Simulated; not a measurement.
# Te4Au2Cl2, PBE: a self-consistent calculation at fixed positions

Program: an electronic-structure code (development build), plane waves with its own PAW datasets. The cell is a crystal's, with a point defect. It was generated, and needn't be a real material.

## Input

Lengths are in Å, energies in eV and positions fractional. Keys for the starting density, mixing and convergence are left out.

```yaml
crystal:
  lattice:
    - [4.020273, 0.062338, 0.067531]
    - [1.918125, -5.890591, -0.280901]
    - [-0.147377, -0.465252, -8.851781]
  atoms:
    - { symbol: Te, position: [0.617678, 0.816613, 0.938967] }
    - { symbol: Te, position: [0.363225, 0.218752, 0.447999] }
    - { symbol: Te, position: [0.377691, 0.240614, 0.032698] }
    - { symbol: Te, position: [0.637189, 0.774258, 0.564021] }
    - { symbol: Au, position: [0.077778, 0.820895, 0.767153] }
    - { symbol: Cl, position: [0.884325, 0.173583, 0.238018] }
    - { symbol: Cl, position: [0.820034, 0.33811, 0.751802] }
    - { symbol: Au, position: [0.1672, 0.642707, 0.266271] }
kpoints:
  mp_grid: { grid: [5, 3, 2], shift: [0.0, 0.0, 0.5] }
magnetization:
  spin_polarized: false
scf:
  occupations: { method: fermi_dirac }
  lower_state_search: "off"
hamiltonian:
  pseudopotentials: { kind: paw }
  xc: pbe
total_charge: 1
basis:
  ecutwfc: 420
```

## Result

- Free energy: -56385.2459 eV per cell, -7048.1557 eV per atom (its zero depends on the PAW datasets)
- Energy extrapolated to zero smearing: -56385.1830 eV per cell
- Valence electrons: 115
- k-points at the start of the run: 15
- Spin: not polarised

Electrons near each atom are the smooth valence density's integral over a sphere (radii in Å: Te 1.40, Au 1.40, Cl 1.28). The spheres may overlap, only waves up to 11 Å⁻¹ are summed, and the values aren't ionic charges.

| Atom | Electrons |
|---|---|
| Te 1 | 14.15 |
| Te 2 | 13.92 |
| Te 3 | 13.87 |
| Te 4 | 14.00 |
| Au 5 | 18.02 |
| Cl 6 | 6.13 |
| Cl 7 | 6.07 |
| Au 8 | 17.59 |

Long-wave Fourier components of the smooth valence density, as its integral over the cell times exp(-iG·r), in electrons:

| h k l | d, Å | Re | Im |
|---|---|---|---|
| 0 0 1 | 8.811 | 1.19 | 3.61 |
| 0 1 0 | 5.895 | 7.27 | 16.7 |
| 0 1 1 | 5.155 | -14.7 | 11.5 |
| 0 1 -1 | 4.679 | 20.4 | -14.1 |
| 0 0 2 | 4.406 | -1.79 | 7.81 |
| 1 0 0 | 3.836 | -6.23 | -11.7 |
| 1 1 0 | 3.770 | -14.4 | 18.3 |
| 0 1 2 | 3.721 | 7.38 | -16.6 |
| 1 0 -1 | 3.602 | 15.5 | -1.53 |
| 1 1 1 | 3.472 | 14.5 | 4.24 |
| 1 1 -1 | 3.461 | -11.8 | 1.05 |
| 1 0 1 | 3.438 | -16.8 | 2.30 |
| 0 1 -2 | 3.364 | 11.2 | -19.6 |
| 1 0 -2 | 2.989 | -45.8 | 6.15 |

This state isn't known to be the ground state.
